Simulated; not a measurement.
# NCH3, a composed functional: a self-consistent calculation at fixed positions

Program: an electronic-structure code (development build), plane waves with its own PAW datasets. The system is an isolated atom, molecule or cluster in a periodic box.

## Input

Lengths are in Å, energies in eV and positions fractional. Keys for the starting density, mixing and convergence are left out.

```yaml
crystal:
  lattice:
    - [9.581522, 0.0, 0.0]
    - [0.0, 9.708941, 0.0]
    - [0.0, 0.0, 9.747931]
  atoms:
    - { symbol: "N", position: [0.426342643, 0.502816995, 0.538928614], spin: 1.0 }
    - { symbol: C, position: [0.502880779, 0.504310138, 0.415466551], spin: 1.0 }
    - { symbol: H, position: [0.481503301, 0.440726565, 0.593691819] }
    - { symbol: H, position: [0.573657357, 0.405921824, 0.412857564] }
    - { symbol: H, position: [0.561079716, 0.594078176, 0.406308181] }
kpoints:
  mp_grid: { grid: [1, 1, 1], shift: [0.0, 0.0, 0.0] }
magnetization:
  spin_polarized: true
scf:
  occupations: { method: fermi_dirac, width: 0.0722 }
hamiltonian:
  pseudopotentials: { kind: paw }
  xc: { exchange: { rpw86: 0.19, slater: 0.81 }, correlation: pbe }
basis:
  ecutwfc: 420
```

## Result

- Free energy: -654.4417 eV per cell, -130.8883 eV per atom (its zero depends on the PAW datasets)
- Energy extrapolated to zero smearing: -654.4417 eV per cell
- Valence electrons: 12
- k-points at the start of the run: 1
- Spin: collinear, with every site's spin moment under 0.01 μB

Electrons near each atom are the smooth valence density's integral over a sphere (radii in Å: N 1.02, C 1.06, H 0.66). The spheres may overlap, only waves up to 11 Å⁻¹ are summed, and the values aren't ionic charges.

| Atom | Electrons |
|---|---|
| N 1 | 5.14 |
| C 2 | 4.36 |
| H 3 | 1.06 |
| H 4 | 0.78 |
| H 5 | 0.89 |

Long-wave Fourier components of the smooth valence density, as its integral over the cell times exp(-iG·r), in electrons:

| h k l | d, Å | Re | Im |
|---|---|---|---|
| 0 0 1 | 9.748 | -10.3 | -1.19 |
| 0 1 0 | 9.709 | -11.1 | -0.06 |
| 1 0 0 | 9.582 | -10.7 | -1.62 |
| 0 1 1 | 6.879 | 9.71 | 1.05 |
| 0 1 -1 | 6.879 | 9.43 | -0.95 |
| 1 0 1 | 6.833 | 10.2 | 2.76 |
| 1 0 -1 | 6.833 | 8.16 | 0.39 |
| 1 1 0 | 6.820 | 9.96 | 1.68 |
| 1 -1 0 | 6.820 | 9.78 | 1.57 |
| 1 1 1 | 5.588 | -9.68 | -2.64 |
| 1 1 -1 | 5.588 | -7.52 | -0.59 |
| 1 -1 1 | 5.588 | -9.20 | -2.51 |
| 1 -1 -1 | 5.588 | -7.66 | -0.52 |
| 0 0 2 | 4.874 | 6.38 | 1.43 |

This state isn't known to be the ground state.
